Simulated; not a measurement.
# In, BLYP: a self-consistent calculation at fixed positions

Program: an electronic-structure code (development build), plane waves with its own PAW datasets. The system is an isolated atom, molecule or cluster in a periodic box.

## Input

Lengths are in Å, energies in eV and positions fractional. Keys for the starting density, mixing and convergence are left out.

```yaml
crystal:
  lattice:
    - [10.899737, 0.0, 0.0]
    - [0.0, 8.513557, 0.0]
    - [0.0, 0.0, 9.707372]
  atoms:
    - { symbol: In, position: [0.313709, 0.988087, 0.637545] }
kpoints:
  mp_grid: { grid: [1, 1, 1], shift: [0.0, 0.0, 0.0] }
magnetization:
  spin_polarized: false
scf:
  occupations: { method: fermi_dirac }
  lower_state_search: "off"
hamiltonian:
  pseudopotentials: { kind: paw }
  xc: blyp
basis:
  ecutwfc: 420
```

## Result

- Free energy: -5612.2337 eV per cell, -5612.2337 eV per atom (its zero depends on the PAW datasets)
- Energy extrapolated to zero smearing: -5612.0992 eV per cell
- Valence electrons: 13
- k-points at the start of the run: 1
- Spin: not polarised

Electrons near each atom are the smooth valence density's integral over a sphere (radii in Å: In 1.40). The spheres may overlap, only waves up to 11 Å⁻¹ are summed, and the values aren't ionic charges.

| Atom | Electrons |
|---|---|
| In 1 | 11.24 |

Long-wave Fourier components of the smooth valence density, as its integral over the cell times exp(-iG·r), in electrons:

| h k l | d, Å | Re | Im |
|---|---|---|---|
| 1 0 0 | 10.900 | -4.79 | -11.3 |
| 0 0 1 | 9.707 | -7.87 | 9.22 |
| 0 1 0 | 8.514 | 11.9 | 0.89 |
| 1 0 1 | 7.249 | 11.0 | 3.47 |
| 1 0 -1 | 7.249 | -5.15 | 10.3 |
| 1 1 0 | 6.709 | -3.62 | -10.7 |
| 1 -1 0 | 6.709 | -5.18 | -10.1 |
| 0 1 1 | 6.401 | -7.88 | 7.95 |
| 0 1 -1 | 6.401 | -6.61 | -9.03 |
| 1 1 1 | 5.519 | 9.91 | 3.97 |
| 1 1 -1 | 5.519 | -5.48 | 9.17 |
| 1 -1 1 | 5.519 | 10.4 | 2.45 |
| 1 -1 -1 | 5.519 | -4.05 | 9.89 |
| 2 0 0 | 5.450 | -7.38 | 7.60 |

This state isn't known to be the ground state.
